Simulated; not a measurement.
# Ta2, r2SCAN: a self-consistent calculation at fixed positions

Program: an electronic-structure code (development build), plane waves with its own PAW datasets. The cell is a known structure type with other elements put in, at an estimated volume. It was generated, and needn't be a real material.

## Input

Lengths are in Å, energies in eV and positions fractional. Keys for the starting density, mixing and convergence are left out.

```yaml
crystal:
  lattice:
    - [2.978599, 0.0, 0.0]
    - [-1.489299, 2.579544, 0.0]
    - [0.0, 0.0, 21.592991]
  atoms:
    - { symbol: Ta, position: [0.33333, 0.66667, 0.25] }
    - { symbol: Ta, position: [0.66666, 0.33333, 0.75] }
kpoints:
  mp_grid: { grid: [7, 7, 1], shift: [0.0, 0.0, 0.0] }
magnetization:
  spin_polarized: false
scf:
  occupations: { method: fermi_dirac }
  lower_state_search: "off"
hamiltonian:
  pseudopotentials: { kind: paw }
  xc: r2scan
basis:
  ecutwfc: 500
```

## Result

- Free energy: -19882.6140 eV per cell, -9941.3070 eV per atom (its zero depends on the PAW datasets)
- Energy extrapolated to zero smearing: -19882.5306 eV per cell
- Valence electrons: 26
- k-points at the start of the run: 8
- Spin: not polarised

Electrons near each atom are the smooth valence density's integral over a sphere (radii in Å: Ta 1.40). The spheres may overlap, only waves up to 11 Å⁻¹ are summed, and the values aren't ionic charges.

| Atom | Electrons |
|---|---|
| Ta 1 | 10.91 |
| Ta 2 | 10.91 |

Long-wave Fourier components of the smooth valence density, as its integral over the cell times exp(-iG·r), in electrons:

| h k l | d, Å | Re | Im |
|---|---|---|---|
| 0 0 2 | 10.796 | -24.4 | 0.00 |
| 0 0 4 | 5.398 | 20.6 | 0.00 |
| 0 0 6 | 3.599 | -16.1 | 0.00 |
| 0 0 8 | 2.699 | 12.0 | 0.00 |
| 1 0 0 | 2.579 | -5.03 | 0.00 |
| 1 -1 0 | 2.579 | -5.03 | 0.00 |
| 0 1 0 | 2.579 | -5.03 | 0.00 |
| 1 0 1 | 2.561 | -8.65 | 0.00 |
| 1 0 -1 | 2.561 | 8.65 | 0.00 |
| 1 -1 1 | 2.561 | 8.65 | 0.00 |
| 1 -1 -1 | 2.561 | -8.65 | 0.00 |
| 0 1 1 | 2.561 | 8.65 | 0.00 |
| 0 1 -1 | 2.561 | -8.65 | 0.00 |
| 1 0 2 | 2.509 | 4.89 | 0.00 |

This state isn't known to be the ground state.
